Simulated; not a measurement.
# VF3K, a composed functional: a self-consistent calculation at fixed positions

Program: an electronic-structure code (development build), plane waves with its own PAW datasets. The cell is strained, with displaced atoms. It was generated, and needn't be a real material.

## Input

Lengths are in Å, energies in eV and positions fractional. Keys for the starting density, mixing and convergence are left out.

```yaml
crystal:
  lattice:
    - [4.213955, -0.004299, 0.027186]
    - [-0.004299, 4.311176, 0.04821]
    - [0.027186, 0.04821, 4.139845]
  atoms:
    - { symbol: V, position: [0.498702, 0.483826, 0.487723] }
    - { symbol: F, position: [0.51022, 0.501907, 0.056129] }
    - { symbol: F, position: [0.022974, 0.492949, 0.542723] }
    - { symbol: F, position: [0.450475, 0.053391, 0.524462] }
    - { symbol: K, position: [0.018421, 0.017025, 0.967059] }
kpoints:
  mp_grid: { grid: [4, 4, 4], shift: [0.5, 0.5, 0.0] }
magnetization:
  spin_polarized: false
scf:
  occupations: { method: cold, width: 0.1005 }
  lower_state_search: "off"
hamiltonian:
  pseudopotentials: { kind: paw }
  xc:
    exchange: { pbe: { weight: 1.0, kappa: 0.598, mu: 0.2745 } }
    correlation: pbe
basis:
  ecutwfc: 420
```

## Result

- Free energy: -6908.7673 eV per cell, -1381.7535 eV per atom (its zero depends on the PAW datasets)
- Energy extrapolated to zero smearing: -6908.7669 eV per cell
- Valence electrons: 43
- k-points at the start of the run: 32
- Spin: not polarised

Electrons near each atom are the smooth valence density's integral over a sphere (radii in Å: V 1.40, F 0.96, K 1.40). The spheres may overlap, only waves up to 11 Å⁻¹ are summed, and the values aren't ionic charges.

| Atom | Electrons |
|---|---|
| V 1 | 12.81 |
| F 2 | 6.76 |
| F 3 | 6.71 |
| F 4 | 6.74 |
| K 5 | 7.84 |

Long-wave Fourier components of the smooth valence density, as its integral over the cell times exp(-iG·r), in electrons:

| h k l | d, Å | Re | Im |
|---|---|---|---|
| 0 1 0 | 4.310 | -10.3 | -4.01 |
| 1 0 0 | 4.214 | -9.65 | -3.25 |
| 0 0 1 | 4.139 | -10.1 | 1.03 |
| 0 1 1 | 3.020 | 8.67 | 5.38 |
| 1 -1 0 | 3.017 | 9.09 | -3.43 |
| 1 1 0 | 3.010 | 7.78 | 0.08 |
| 1 0 1 | 2.972 | 8.66 | 6.46 |
| 0 1 -1 | 2.952 | 7.74 | -0.49 |
| 1 0 -1 | 2.934 | 7.21 | -1.93 |
| 1 1 1 | 2.464 | 10.7 | -6.09 |
| 1 -1 -1 | 2.446 | 9.65 | 5.67 |
| 1 -1 1 | 2.430 | 9.70 | -0.84 |
| 1 1 -1 | 2.405 | 10.5 | 0.84 |
| 0 2 0 | 2.155 | 21.4 | -1.88 |

This state isn't known to be the ground state.
